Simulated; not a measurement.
# Th2TeN2, a composed functional: a self-consistent calculation at fixed positions

Program: an electronic-structure code (development build), plane waves with its own PAW datasets. The cell matches entry 2106252 of the Crystallography Open Database, at 0.991 times its volume per atom.

## Input

Lengths are in Å, energies in eV and positions fractional. Keys for the starting density, mixing and convergence are left out.

```yaml
crystal:
  lattice:
    - [0.0, 4.081037, 0.0]
    - [4.081037, 0.0, 0.0]
    - [2.040518, 2.040518, -6.486554]
  atoms:
    - { symbol: Th, position: [0.344, 0.344, 0.312] }
    - { symbol: Th, position: [0.656, 0.656, 0.688] }
    - { symbol: Te, position: [0.0, 0.0, 0.0] }
    - { symbol: "N", position: [0.25, 0.75, 0.5] }
    - { symbol: "N", position: [0.75, 0.25, 0.5] }
kpoints:
  mp_grid: { grid: [3, 3, 2], shift: [0, 0, 0] }
magnetization:
  spin_polarized: false
scf:
  occupations: { method: fermi_dirac, width: 0.1123 }
hamiltonian:
  pseudopotentials: { kind: paw }
  xc:
    exchange: pbe
    correlation: pbe
    exx: { coeff: 0.295, omega: 0.3 }
basis:
  ecutwfc: 420
```

## Result

The hybrid ran on the mesh above. Its free energy and density were then corrected to a 5×5×3 mesh, by adding the change that a PBE run showed between the two meshes.

- Free energy: -34235.0359 eV per cell, -6847.0072 eV per atom (its zero depends on the PAW datasets)
- Valence electrons: 50
- k-points at the start of the run: 8
- Spin: not polarised

Electrons near each atom are the smooth valence density's integral over a sphere (radii in Å: Th 1.40, Te 1.40, N 1.02). The spheres may overlap, only waves up to 11 Å⁻¹ are summed, and the values aren't ionic charges.

| Atom | Electrons |
|---|---|
| Th 1 | 8.59 |
| Th 2 | 8.59 |
| Te 3 | 14.24 |
| N 4 | 4.99 |
| N 5 | 4.99 |

Long-wave Fourier components of the smooth valence density, as its integral over the cell times exp(-iG·r), in electrons:

| h k l | d, Å | Re | Im |
|---|---|---|---|
| 0 0 1 | 6.487 | -2.45 | 0.00 |
| 0 1 0 | 3.893 | 5.06 | 0.00 |
| 1 0 0 | 3.893 | 5.06 | 0.00 |
| 0 1 1 | 3.893 | 5.06 | 0.00 |
| 1 0 1 | 3.893 | 5.06 | 0.00 |
| 0 0 2 | 3.243 | 11.4 | 0.00 |
| 0 1 -1 | 2.968 | 16.7 | 0.00 |
| 1 0 -1 | 2.968 | 16.7 | 0.00 |
| 0 1 2 | 2.968 | 16.7 | 0.00 |
| 1 0 2 | 2.968 | 16.7 | 0.00 |
| 1 1 1 | 2.886 | 9.20 | 0.00 |
| 1 -1 0 | 2.886 | 9.20 | 0.00 |
| 1 1 0 | 2.637 | 12.4 | 0.00 |
| 1 1 2 | 2.637 | 12.4 | 0.00 |

This state isn't known to be the ground state.
